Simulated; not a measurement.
# SiF6C2, a composed functional: a self-consistent calculation at fixed positions

Program: an electronic-structure code (development build), plane waves with its own PAW datasets. The cell is a known structure type with other elements put in, then strained and with its atoms displaced. It was generated, and needn't be a real material.

## Input

Lengths are in Å, energies in eV and positions fractional. Keys for the starting density, mixing and convergence are left out.

```yaml
crystal:
  lattice:
    - [5.872444, -0.050374, 0.024353]
    - [-2.979848, 5.060267, 0.03357]
    - [0.020168, 0.043744, 4.881325]
  atoms:
    - { symbol: Si, position: [0.005076, 0.013027, 0.026183] }
    - { symbol: F, position: [0.153076, 0.868737, 0.213521] }
    - { symbol: F, position: [0.121172, 0.25606, 0.193574] }
    - { symbol: F, position: [0.722335, 0.832578, 0.219069] }
    - { symbol: F, position: [0.851436, 0.14364, 0.841504] }
    - { symbol: F, position: [0.291209, 0.146849, 0.795583] }
    - { symbol: F, position: [0.906393, 0.768246, 0.781438] }
    - { symbol: C, position: [0.353247, 0.702944, 0.251614] }
    - { symbol: C, position: [0.654862, 0.337228, 0.799823] }
kpoints:
  mp_grid: { grid: [2, 2, 2], shift: [0, 0, 0] }
magnetization:
  spin_polarized: false
scf:
  occupations: { method: fermi_dirac, width: 0.0568 }
hamiltonian:
  pseudopotentials: { kind: paw }
  xc:
    exchange: pbe
    correlation: pbe
    exx: [{ coeff: 0.256, omega: 0.538 }, { coeff: 0.037 }]
basis:
  ecutwfc: 420
```

## Result

The hybrid ran on the mesh above. Its free energy and density were then corrected to a 4×4×4 mesh, by adding the change that a PBE run showed between the two meshes.

- Free energy: -5973.3011 eV per cell, -663.7001 eV per atom (its zero depends on the PAW datasets)
- Valence electrons: 54
- k-points at the start of the run: 8
- Spin: not polarised

Electrons near each atom are the smooth valence density's integral over a sphere (radii in Å: Si 1.40, F 0.96, C 1.06). The spheres may overlap, only waves up to 11 Å⁻¹ are summed, and the values aren't ionic charges.

| Atom | Electrons |
|---|---|
| Si 1 | 8.15 |
| F 2 | 6.77 |
| F 3 | 6.93 |
| F 4 | 6.78 |
| F 5 | 6.79 |
| F 6 | 6.74 |
| F 7 | 6.77 |
| C 8 | 2.80 |
| C 9 | 2.79 |

Long-wave Fourier components of the smooth valence density, as its integral over the cell times exp(-iG·r), in electrons:

| h k l | d, Å | Re | Im |
|---|---|---|---|
| 1 -1 0 | 5.111 | 13.6 | -1.29 |
| 1 0 0 | 5.034 | 13.6 | -0.80 |
| 0 1 0 | 5.034 | 15.6 | 0.27 |
| 0 0 1 | 4.881 | 14.3 | -1.12 |
| 0 1 1 | 3.536 | 15.5 | -3.56 |
| 1 0 1 | 3.533 | -2.88 | 0.79 |
| 1 -1 -1 | 3.533 | -6.31 | 2.05 |
| 1 -1 1 | 3.526 | 13.9 | 0.51 |
| 1 0 -1 | 3.476 | 13.4 | 0.78 |
| 0 1 -1 | 3.473 | -4.89 | -3.42 |
| 2 -1 0 | 2.936 | -3.82 | 0.56 |
| 1 -2 0 | 2.936 | -2.49 | -1.91 |
| 1 1 0 | 2.892 | -1.10 | -0.45 |
| 2 -2 0 | 2.555 | -11.8 | -0.56 |

This state isn't known to be the ground state.
